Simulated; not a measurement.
# Cs2Se6Y2Cd2, r2SCAN: a self-consistent calculation at fixed positions

Program: an electronic-structure code (development build), plane waves with its own PAW datasets. The cell is a known structure type with other elements put in, then strained and with its atoms displaced. It was generated, and needn't be a real material.

## Input

Lengths are in Å, energies in eV and positions fractional. Keys for the starting density, mixing and convergence are left out.

```yaml
crystal:
  lattice:
    - [4.165748, -0.06515, 0.009352]
    - [2.207282, -7.939683, 0.053854]
    - [-0.024681, 0.067968, -10.94602]
  atoms:
    - { symbol: Cs, position: [0.723011, 0.489086, 0.743684] }
    - { symbol: Cs, position: [0.179542, 0.504532, 0.263947] }
    - { symbol: Se, position: [0.416902, 0.215717, 0.965757] }
    - { symbol: Se, position: [0.642598, 0.774852, 0.459539] }
    - { symbol: Se, position: [0.580638, 0.792385, 0.058799] }
    - { symbol: Se, position: [0.373364, 0.20198, 0.534451] }
    - { symbol: "Y", position: [0.016093, 0.020688, 0.009552] }
    - { symbol: "Y", position: [0.950199, 0.019224, 0.495517] }
    - { symbol: Se, position: [0.029505, 0.866436, 0.751718] }
    - { symbol: Se, position: [0.951176, 0.117865, 0.233081] }
    - { symbol: Cd, position: [0.496843, 0.093884, 0.760688] }
    - { symbol: Cd, position: [0.639387, 0.889693, 0.236981] }
kpoints:
  mp_grid: { grid: [5, 3, 2], shift: [0.5, 0.0, 0.5] }
magnetization:
  spin_polarized: false
scf:
  occupations: { method: fermi_dirac }
  lower_state_search: "off"
hamiltonian:
  pseudopotentials: { kind: paw }
  xc: r2scan
basis:
  ecutwfc: 500
```

## Result

- Free energy: -68511.7530 eV per cell, -5709.3128 eV per atom (its zero depends on the PAW datasets)
- Energy extrapolated to zero smearing: -68511.7530 eV per cell
- Valence electrons: 176
- k-points at the start of the run: 15
- Spin: not polarised

Electrons near each atom are the smooth valence density's integral over a sphere (radii in Å: Cs 1.40, Se 1.40, Y 1.40, Cd 1.40). The spheres may overlap, only waves up to 11 Å⁻¹ are summed, and the values aren't ionic charges.

| Atom | Electrons |
|---|---|
| Cs 1 | 6.69 |
| Cs 2 | 6.70 |
| Se 3 | 15.31 |
| Se 4 | 15.15 |
| Se 5 | 15.53 |
| Se 6 | 15.30 |
| Y 7 | 9.07 |
| Y 8 | 8.97 |
| Se 9 | 15.11 |
| Se 10 | 15.25 |
| Cd 11 | 18.91 |
| Cd 12 | 19.18 |

Long-wave Fourier components of the smooth valence density, as its integral over the cell times exp(-iG·r), in electrons:

| h k l | d, Å | Re | Im |
|---|---|---|---|
| 0 0 1 | 10.945 | 3.10 | -3.65 |
| 0 1 0 | 7.904 | 69.2 | 0.35 |
| 0 1 -1 | 6.446 | -11.7 | -0.97 |
| 0 1 1 | 6.371 | 20.5 | -2.86 |
| 0 0 2 | 5.473 | -9.28 | -5.82 |
| 0 1 -2 | 4.526 | -11.9 | -1.46 |
| 0 1 2 | 4.474 | -5.87 | -11.4 |
| 1 1 0 | 4.058 | -34.5 | 13.1 |
| 1 0 0 | 3.996 | -25.7 | 15.7 |
| 0 2 0 | 3.952 | -14.4 | -4.27 |
| 1 1 -1 | 3.814 | 22.5 | -6.26 |
| 1 1 1 | 3.796 | -13.8 | 3.12 |
| 1 0 -1 | 3.755 | -22.7 | 4.13 |
| 1 0 1 | 3.753 | 12.8 | -8.79 |

This state isn't known to be the ground state.
